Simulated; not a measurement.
# Bi2Au2Cs4, r2SCAN0: a self-consistent calculation at fixed positions

Program: an electronic-structure code (development build), plane waves with its own PAW datasets. The cell is a known structure type with other elements put in, at an estimated volume. It was generated, and needn't be a real material.

## Input

Lengths are in Å, energies in eV and positions fractional. Keys for the starting density, mixing and convergence are left out.

```yaml
crystal:
  lattice:
    - [5.449534, 4.324535, 0.0]
    - [5.449534, -4.324535, 0.0]
    - [0.0, 0.0, -6.533248]
  atoms:
    - { symbol: Bi, position: [0.2302, 0.7698, 0.75] }
    - { symbol: Bi, position: [0.7698, 0.2302, 0.25] }
    - { symbol: Au, position: [0.496, 0.496, 0.0] }
    - { symbol: Au, position: [0.504, 0.504, 0.5] }
    - { symbol: Cs, position: [0.678, 0.976, 0.737] }
    - { symbol: Cs, position: [0.322, 0.024, 0.237] }
    - { symbol: Cs, position: [0.976, 0.678, 0.263] }
    - { symbol: Cs, position: [0.024, 0.322, 0.763] }
kpoints:
  mp_grid: { grid: [2, 2, 2], shift: [0, 0, 0] }
magnetization:
  spin_polarized: false
scf:
  occupations: { method: fermi_dirac }
hamiltonian:
  pseudopotentials: { kind: paw }
  xc: r2scan0
basis:
  ecutwfc: 500
```

## Result

The hybrid ran on the mesh above. Its free energy and density were then corrected to a 3×3×3 mesh, by adding the change that an r2SCAN run showed between the two meshes.

- Free energy: -73886.9598 eV per cell, -9235.8700 eV per atom (its zero depends on the PAW datasets)
- Valence electrons: 104
- k-points at the start of the run: 6
- Spin: not polarised

Electrons near each atom are the smooth valence density's integral over a sphere (radii in Å: Bi 1.40, Au 1.40, Cs 1.40). The spheres may overlap, only waves up to 11 Å⁻¹ are summed, and the values aren't ionic charges.

| Atom | Electrons |
|---|---|
| Bi 1 | 12.98 |
| Bi 2 | 12.98 |
| Au 3 | 17.79 |
| Au 4 | 17.79 |
| Cs 5 | 6.70 |
| Cs 6 | 6.70 |
| Cs 7 | 6.70 |
| Cs 8 | 6.70 |

Long-wave Fourier components of the smooth valence density, as its integral over the cell times exp(-iG·r), in electrons:

| h k l | d, Å | Re | Im |
|---|---|---|---|
| 0 1 0 | 6.775 | -23.5 | 0.00 |
| 1 0 0 | 6.775 | -23.5 | 0.00 |
| 1 1 0 | 5.449 | 43.3 | 0.00 |
| 0 1 1 | 4.703 | -14.6 | -1.73 |
| 0 1 -1 | 4.703 | 14.6 | -1.73 |
| 1 0 1 | 4.703 | 14.6 | -1.73 |
| 1 0 -1 | 4.703 | -14.6 | -1.73 |
| 1 -1 0 | 4.324 | 2.60 | 0.00 |
| 1 1 1 | 4.185 | 0.00 | 0.16 |
| 1 1 -1 | 4.185 | 0.00 | 0.16 |
| 1 -1 1 | 3.606 | -10.7 | 0.00 |
| 1 -1 -1 | 3.606 | 10.7 | 0.00 |
| 0 2 0 | 3.388 | 11.1 | 0.00 |
| 2 0 0 | 3.388 | 11.1 | 0.00 |

This state isn't known to be the ground state.
